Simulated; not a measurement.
# O8Ni2Mn4, r2SCAN: a self-consistent calculation at fixed positions

Program: an electronic-structure code (development build), plane waves with its own PAW datasets. The cell is a slab in vacuum. It was generated, and needn't be a real material.

## Input

Lengths are in Å, energies in eV and positions fractional. Keys for the starting density, mixing and convergence are left out.

```yaml
crystal:
  lattice:
    - [5.850941, 0.0, 0.0]
    - [2.889719, -5.117233, 0.0]
    - [0.0, 0.0, 21.24087004]
  atoms:
    - { symbol: O, position: [0.490575, 0.494606, 0.46350809] }
    - { symbol: O, position: [0.136016, 0.624698, 0.5732755] }
    - { symbol: O, position: [0.652017, 0.628907, 0.56834868] }
    - { symbol: O, position: [0.661704, 0.114359, 0.57116796] }
    - { symbol: O, position: [0.497689, 0.939807, 0.46172875] }
    - { symbol: O, position: [0.147728, 0.107555, 0.57313562] }
    - { symbol: O, position: [0.954574, 0.465781, 0.46031604] }
    - { symbol: O, position: [0.965484, 0.970892, 0.47139485] }
    - { symbol: Ni, position: [0.321181, 0.288492, 0.59982807] }
    - { symbol: Ni, position: [0.319119, 0.297702, 0.42753462] }
    - { symbol: Mn, position: [0.816153, 0.768016, 0.51336198] }
    - { symbol: Mn, position: [0.82616, 0.271657, 0.51454258] }
    - { symbol: Mn, position: [0.63369, 0.643152, 0.40017193] }
    - { symbol: Mn, position: [0.319057, 0.778419, 0.5168146] }
kpoints:
  mp_grid: { grid: [4, 4, 1], shift: [0.5, 0.0, 0.0] }
magnetization:
  spin_polarized: false
scf:
  occupations: { method: fermi_dirac }
  lower_state_search: "off"
hamiltonian:
  pseudopotentials: { kind: paw }
  xc: r2scan
efield:
  axis: 3
  dipole_correction: true
basis:
  ecutwfc: 500
```

## Result

- Free energy: -31841.8430 eV per cell, -2274.4174 eV per atom (its zero depends on the PAW datasets)
- Energy extrapolated to zero smearing: -31841.4506 eV per cell
- Valence electrons: 144
- k-points at the start of the run: 8
- Spin: not polarised

Electrons near each atom are the smooth valence density's integral over a sphere (radii in Å: O 0.95, Ni 1.38, Mn 1.40). The spheres may overlap, only waves up to 11 Å⁻¹ are summed, and the values aren't ionic charges.

| Atom | Electrons |
|---|---|
| O 1 | 5.71 |
| O 2 | 5.59 |
| O 3 | 5.57 |
| O 4 | 5.58 |
| O 5 | 5.68 |
| O 6 | 5.56 |
| O 7 | 5.69 |
| O 8 | 5.69 |
| Ni 9 | 17.97 |
| Ni 10 | 17.45 |
| Mn 11 | 15.14 |
| Mn 12 | 15.15 |
| Mn 13 | 14.34 |
| Mn 14 | 15.01 |

Long-wave Fourier components of the smooth valence density, as its integral over the cell times exp(-iG·r), in electrons:

| h k l | d, Å | Re | Im |
|---|---|---|---|
| 0 0 1 | 21.241 | -132 | 3.22 |
| 0 0 2 | 10.620 | 99.0 | -5.45 |
| 0 0 3 | 7.080 | -56.7 | 5.95 |
| 0 0 4 | 5.310 | 17.4 | -4.58 |
| 0 1 0 | 5.117 | -14.1 | -5.58 |
| 1 0 0 | 5.095 | -15.9 | -4.94 |
| 1 1 0 | 5.064 | -15.7 | -2.12 |
| 0 1 1 | 4.975 | 18.2 | 8.67 |
| 0 1 -1 | 4.975 | 4.47 | -2.29 |
| 1 0 1 | 4.954 | 19.5 | 7.78 |
| 1 0 -1 | 4.954 | 5.32 | -2.50 |
| 1 1 1 | 4.926 | 3.43 | 3.33 |
| 1 1 -1 | 4.926 | 20.1 | 1.82 |
| 0 1 2 | 4.610 | -13.6 | -6.05 |

This state isn't known to be the ground state.
